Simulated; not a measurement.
# EuMnO3, a composed functional: a self-consistent calculation at fixed positions

Program: an electronic-structure code (development build), plane waves with its own PAW datasets. The cell is a known structure type with other elements put in, then strained and with its atoms displaced. It was generated, and needn't be a real material.

## Input

Lengths are in Å, energies in eV and positions fractional. Keys for the starting density, mixing and convergence are left out.

```yaml
crystal:
  lattice:
    - [4.015065, -0.029099, 0.019418]
    - [-0.029099, 3.918918, 0.021952]
    - [0.019418, 0.021952, 3.959962]
  atoms:
    - { symbol: Eu, position: [0.999534, 0.001804, 0.989986], spin: 4.9 }
    - { symbol: Mn, position: [0.497608, 0.497678, 0.504197], spin: -3.15 }
    - { symbol: O, position: [0.004992, 0.491551, 0.522828] }
    - { symbol: O, position: [0.497968, 0.983052, 0.502042] }
    - { symbol: O, position: [0.49262, 0.501548, 0.000429] }
  symmetry: { detect: false, time_reversal: true }
kpoints:
  mp_grid: { grid: [3, 3, 3], shift: [0, 0, 0] }
magnetization:
  spin_polarized: true
scf:
  occupations: { method: fermi_dirac }
hamiltonian:
  pseudopotentials: { kind: paw }
  xc: { exchange: pbesol, correlation: pbesol, exx: { coeff: 0.236 } }
basis:
  ecutwfc: 420
```

## Result

The hybrid ran on the mesh above. Its free energy and density were then corrected to a 5×5×5 mesh, by adding the change that a PBEsol run showed between the two meshes.

- Free energy: -14259.8665 eV per cell, -2851.9733 eV per atom (its zero depends on the PAW datasets)
- Valence electrons: 50
- k-points at the start of the run: 14
- Spin: collinear
- Total spin moment of the cell: about 2.7 μB

Electrons near each atom are the smooth valence density's integral over a sphere (radii in Å: Eu 1.40, Mn 1.40, O 0.95). The spheres may overlap, only waves up to 11 Å⁻¹ are summed, and the values aren't ionic charges. The spin moments are the program's own, from other spheres that don't overlap.

| Atom | Electrons | Spin moment, μB |
|---|---|---|
| Eu 1 | 14.43 | 6.24 |
| Mn 2 | 15.13 | -3.28 |
| O 3 | 5.67 | 0.00 |
| O 4 | 5.69 | 0.01 |
| O 5 | 5.68 | -0.01 |

Long-wave Fourier components of the smooth valence density, as the integral over the cell of the density times exp(-iG·r), in electrons:

| h k l | d, Å | Re | Im |
|---|---|---|---|
| 1 0 0 | 4.015 | -5.18 | -0.62 |
| 0 0 1 | 3.960 | -5.15 | 1.85 |
| 0 1 0 | 3.918 | -5.20 | 0.02 |
| 1 0 1 | 2.833 | 14.6 | 1.06 |
| 1 -1 0 | 2.825 | 14.5 | 1.16 |
| 1 0 -1 | 2.805 | 14.5 | -0.73 |
| 0 1 1 | 2.801 | 14.4 | -0.39 |
| 1 1 0 | 2.784 | 14.4 | -0.24 |
| 0 1 -1 | 2.770 | 14.2 | 0.09 |
| 1 -1 -1 | 2.301 | 9.52 | -0.45 |
| 1 -1 1 | 2.299 | 9.39 | -0.23 |
| 1 1 1 | 2.293 | 9.44 | 0.43 |
| 1 1 -1 | 2.261 | 9.20 | 0.22 |
| 2 0 0 | 2.007 | 22.5 | 0.42 |

This state isn't known to be the ground state. The atoms' spin moments are those before the correction to the finer mesh.
